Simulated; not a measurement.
# SbNi2Li3O6, PBE +U: a self-consistent calculation at fixed positions

Program: an electronic-structure code (development build), plane waves with its own PAW datasets. The cell matches entry 7017668 of the Crystallography Open Database, at 1.045 times its volume per atom.

## Input

Lengths are in Å, energies in eV and positions fractional. Keys for the starting density, mixing and convergence are left out.

```yaml
crystal:
  lattice:
    - [2.629787, 4.55032, 0.0]
    - [2.629787, -4.55032, 0.0]
    - [1.763999, 0.0, -4.928003]
  atoms:
    - { symbol: Sb, position: [0.0, 0.0, 0.0] }
    - { symbol: Ni, position: [0.3337, 0.6663, 0.0] }
    - { symbol: Ni, position: [0.6663, 0.3337, 0.0] }
    - { symbol: Li, position: [0.164, 0.836, 0.5] }
    - { symbol: Li, position: [0.836, 0.164, 0.5] }
    - { symbol: Li, position: [0.5, 0.5, 0.5] }
    - { symbol: O, position: [0.7632, 0.7632, 0.771] }
    - { symbol: O, position: [0.2368, 0.2368, 0.229] }
    - { symbol: O, position: [0.4083, 0.0873, 0.7717] }
    - { symbol: O, position: [0.9127, 0.5917, 0.2283] }
    - { symbol: O, position: [0.5917, 0.9127, 0.2283] }
    - { symbol: O, position: [0.0873, 0.4083, 0.7717] }
kpoints:
  mp_grid: { grid: [4, 4, 4], shift: [0.0, 0.0, 0.0] }
magnetization:
  spin_polarized: false
scf:
  occupations: { method: fermi_dirac }
  lower_state_search: "off"
hamiltonian:
  pseudopotentials: { kind: paw }
  xc: pbe
  hubbard:
    projectors: all-electron-ortho-atomic
    sites: [{ species: Ni, l: d, u_eff: 6.09 }]
basis:
  ecutwfc: 420
```

## Result

- Free energy: -22178.9110 eV per cell, -1848.2426 eV per atom (its zero depends on the PAW datasets)
- Energy extrapolated to zero smearing: -22178.9083 eV per cell
- Valence electrons: 96
- k-points at the start of the run: 24
- Spin: not polarised

Electrons near each atom are the smooth valence density's integral over a sphere (radii in Å: Sb 1.40, Ni 1.38, Li 1.40, O 0.95). The spheres may overlap, only waves up to 11 Å⁻¹ are summed, and the values aren't ionic charges.

| Atom | Electrons |
|---|---|
| Sb 1 | 13.77 |
| Ni 2 | 17.66 |
| Ni 3 | 17.66 |
| Li 4 | 3.01 |
| Li 5 | 3.01 |
| Li 6 | 3.06 |
| O 7 | 5.71 |
| O 8 | 5.71 |
| O 9 | 5.69 |
| O 10 | 5.69 |
| O 11 | 5.69 |
| O 12 | 5.69 |

Eigenvalues of the Hubbard occupation matrices (for one spin):

- Ni 2 3d: 0.26 0.99 0.99 1.00 1.00
- Ni 3 3d: 0.26 0.99 0.99 1.00 1.00

Long-wave Fourier components of the smooth valence density, as the integral over the cell of the density times exp(-iG·r), in electrons:

| h k l | d, Å | Re | Im |
|---|---|---|---|
| 0 0 1 | 4.928 | 40.8 | 0.00 |
| 1 -1 0 | 4.550 | -2.53 | 0.00 |
| 0 1 0 | 4.350 | -3.37 | 0.00 |
| 1 0 0 | 4.350 | -3.37 | 0.00 |
| 0 1 1 | 3.880 | -3.91 | 0.00 |
| 1 0 1 | 3.880 | -3.91 | 0.00 |
| 1 -1 1 | 3.343 | -4.61 | 0.00 |
| 1 -1 -1 | 3.343 | -4.61 | 0.00 |
| 0 1 -1 | 2.867 | -5.34 | 0.00 |
| 1 0 -1 | 2.867 | -5.34 | 0.00 |
| 1 1 1 | 2.590 | 23.7 | 0.00 |
| 1 -2 0 | 2.587 | 28.0 | 0.00 |
| 2 -1 0 | 2.587 | 28.0 | 0.00 |
| 0 1 2 | 2.482 | -5.44 | 0.00 |

This state isn't known to be the ground state. Spin polarisation was switched off, and a magnetic state may lie much lower.
